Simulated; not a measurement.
# O6Cr2, r2SCAN: a self-consistent calculation at fixed positions

Program: an electronic-structure code (development build), plane waves with its own PAW datasets. The cell is strained, with displaced atoms. It was generated, and needn't be a real material.

## Input

Lengths are in Å, energies in eV and positions fractional. Keys for the starting density, mixing and convergence are left out.

```yaml
crystal:
  lattice:
    - [2.36959435, 4.20259647, -0.1203293]
    - [2.39508465, -4.21686234, 0.07656372]
    - [0.05248397, 0.13214405, -5.8755061]
  atoms:
    - { symbol: O, position: [0.17004773, 0.46174762, 0.7509212] }
    - { symbol: O, position: [0.43995441, 0.14406278, 0.24480139] }
    - { symbol: Cr, position: [0.895065, 0.08892884, 0.7731603] }
    - { symbol: Cr, position: [0.11916509, 0.90129074, 0.24693539] }
    - { symbol: O, position: [0.8936739, 0.89941378, 0.98928416] }
    - { symbol: O, position: [0.86559242, 0.87314656, 0.48465438] }
    - { symbol: O, position: [0.65108225, 0.19708182, 0.73494223] }
    - { symbol: O, position: [0.23252924, 0.66261622, 0.24006646] }
kpoints:
  mp_grid: { grid: [4, 4, 3], shift: [0.5, 0.5, 0.0] }
magnetization:
  spin_polarized: false
scf:
  occupations: { method: fermi_dirac, width: 0.0136 }
  lower_state_search: "off"
hamiltonian:
  pseudopotentials: { kind: paw }
  xc: r2scan
basis:
  ecutwfc: 500
```

## Result

- Free energy: -10170.3107 eV per cell, -1271.2888 eV per atom (its zero depends on the PAW datasets)
- Energy extrapolated to zero smearing: -10170.3107 eV per cell
- Valence electrons: 64
- k-points at the start of the run: 24
- Spin: not polarised

Electrons near each atom are the smooth valence density's integral over a sphere (radii in Å: O 0.95, Cr 1.40). The spheres may overlap, only waves up to 11 Å⁻¹ are summed, and the values aren't ionic charges.

| Atom | Electrons |
|---|---|
| O 1 | 5.64 |
| O 2 | 6.15 |
| Cr 3 | 16.86 |
| Cr 4 | 17.59 |
| O 5 | 5.86 |
| O 6 | 5.66 |
| O 7 | 5.74 |
| O 8 | 5.81 |

Long-wave Fourier components of the smooth valence density, as the integral over the cell of the density times exp(-iG·r), in electrons:

| h k l | d, Å | Re | Im |
|---|---|---|---|
| 0 0 1 | 5.870 | 1.96 | -0.21 |
| 1 -1 0 | 4.206 | 3.86 | 0.84 |
| 0 1 0 | 4.157 | 22.8 | 1.59 |
| 1 0 0 | 4.134 | 19.2 | -1.00 |
| 1 -1 1 | 3.496 | -24.1 | 2.40 |
| 1 0 1 | 3.443 | -16.8 | 3.21 |
| 0 1 -1 | 3.403 | -15.3 | 2.68 |
| 0 1 1 | 3.382 | 18.6 | -4.06 |
| 1 -1 -1 | 3.347 | 24.9 | 0.14 |
| 1 0 -1 | 3.320 | 20.3 | -4.41 |
| 0 0 2 | 2.935 | -26.2 | 2.16 |
| 1 -1 2 | 2.461 | 9.74 | 3.63 |
| 1 0 2 | 2.438 | -5.31 | 14.4 |
| 1 -2 0 | 2.424 | 6.10 | -12.5 |

This state isn't known to be the ground state. Spin polarisation was switched off, and a magnetic state may lie much lower.
